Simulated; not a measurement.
# Al8Sc4, r2SCAN: a self-consistent calculation at fixed positions

Program: an electronic-structure code (development build), plane waves with its own PAW datasets. The cell is a known structure type with other elements put in, at an estimated volume. It was generated, and needn't be a real material.

## Input

Lengths are in Å, energies in eV and positions fractional. Keys for the starting density, mixing and convergence are left out.

```yaml
crystal:
  lattice:
    - [5.23787, 0.0, 0.0]
    - [-2.618935, 4.536129, 0.0]
    - [0.0, 0.0, 8.537997]
  atoms:
    - { symbol: Al, position: [0.0, 0.0, 0.0] }
    - { symbol: Al, position: [0.0, 0.0, 0.5] }
    - { symbol: Sc, position: [0.3333, 0.6667, 0.063] }
    - { symbol: Sc, position: [0.6666, 0.3333, 0.563] }
    - { symbol: Sc, position: [0.3333, 0.6667, 0.437] }
    - { symbol: Sc, position: [0.6667, 0.3334, 0.937] }
    - { symbol: Al, position: [0.833, 0.666, 0.25] }
    - { symbol: Al, position: [0.167, 0.833, 0.75] }
    - { symbol: Al, position: [0.334, 0.167, 0.25] }
    - { symbol: Al, position: [0.167, 0.334, 0.75] }
    - { symbol: Al, position: [0.833, 0.167, 0.25] }
    - { symbol: Al, position: [0.666, 0.833, 0.75] }
kpoints:
  mp_grid: { grid: [4, 4, 2], shift: [0.0, 0.0, 0.0] }
magnetization:
  spin_polarized: false
scf:
  occupations: { method: fermi_dirac }
  lower_state_search: "off"
hamiltonian:
  pseudopotentials: { kind: paw }
  xc: r2scan
basis:
  ecutwfc: 500
```

## Result

- Free energy: -12891.9351 eV per cell, -1074.3279 eV per atom (its zero depends on the PAW datasets)
- Energy extrapolated to zero smearing: -12891.8320 eV per cell
- Valence electrons: 68
- k-points at the start of the run: 14
- Spin: not polarised

Electrons near each atom are the smooth valence density's integral over a sphere (radii in Å: Al 1.40, Sc 1.40). The spheres may overlap, only waves up to 11 Å⁻¹ are summed, and the values aren't ionic charges.

| Atom | Electrons |
|---|---|
| Al 1 | 2.38 |
| Al 2 | 2.38 |
| Sc 3 | 9.57 |
| Sc 4 | 9.57 |
| Sc 5 | 9.57 |
| Sc 6 | 9.57 |
| Al 7 | 2.40 |
| Al 8 | 2.40 |
| Al 9 | 2.40 |
| Al 10 | 2.40 |
| Al 11 | 2.40 |
| Al 12 | 2.40 |

Long-wave Fourier components of the smooth valence density, as the integral over the cell of the density times exp(-iG·r), in electrons:

| h k l | d, Å | Re | Im |
|---|---|---|---|
| 1 0 0 | 4.536 | -12.2 | 0.00 |
| 0 1 0 | 4.536 | -12.2 | 0.00 |
| 1 -1 0 | 4.536 | -12.2 | -0.01 |
| 0 0 2 | 4.269 | 17.2 | 0.00 |
| 1 0 1 | 4.006 | -8.24 | 0.00 |
| 1 0 -1 | 4.006 | 8.25 | 0.00 |
| 0 1 1 | 4.006 | 8.24 | 0.00 |
| 0 1 -1 | 4.006 | -8.25 | 0.00 |
| 1 -1 1 | 4.006 | 8.25 | 0.00 |
| 1 -1 -1 | 4.006 | -8.25 | 0.00 |
| 0 1 2 | 3.109 | -8.51 | 0.00 |
| 0 1 -2 | 3.109 | -8.50 | 0.00 |
| 1 0 2 | 3.109 | -8.51 | 0.00 |
| 1 0 -2 | 3.109 | -8.50 | 0.00 |

This state isn't known to be the ground state.
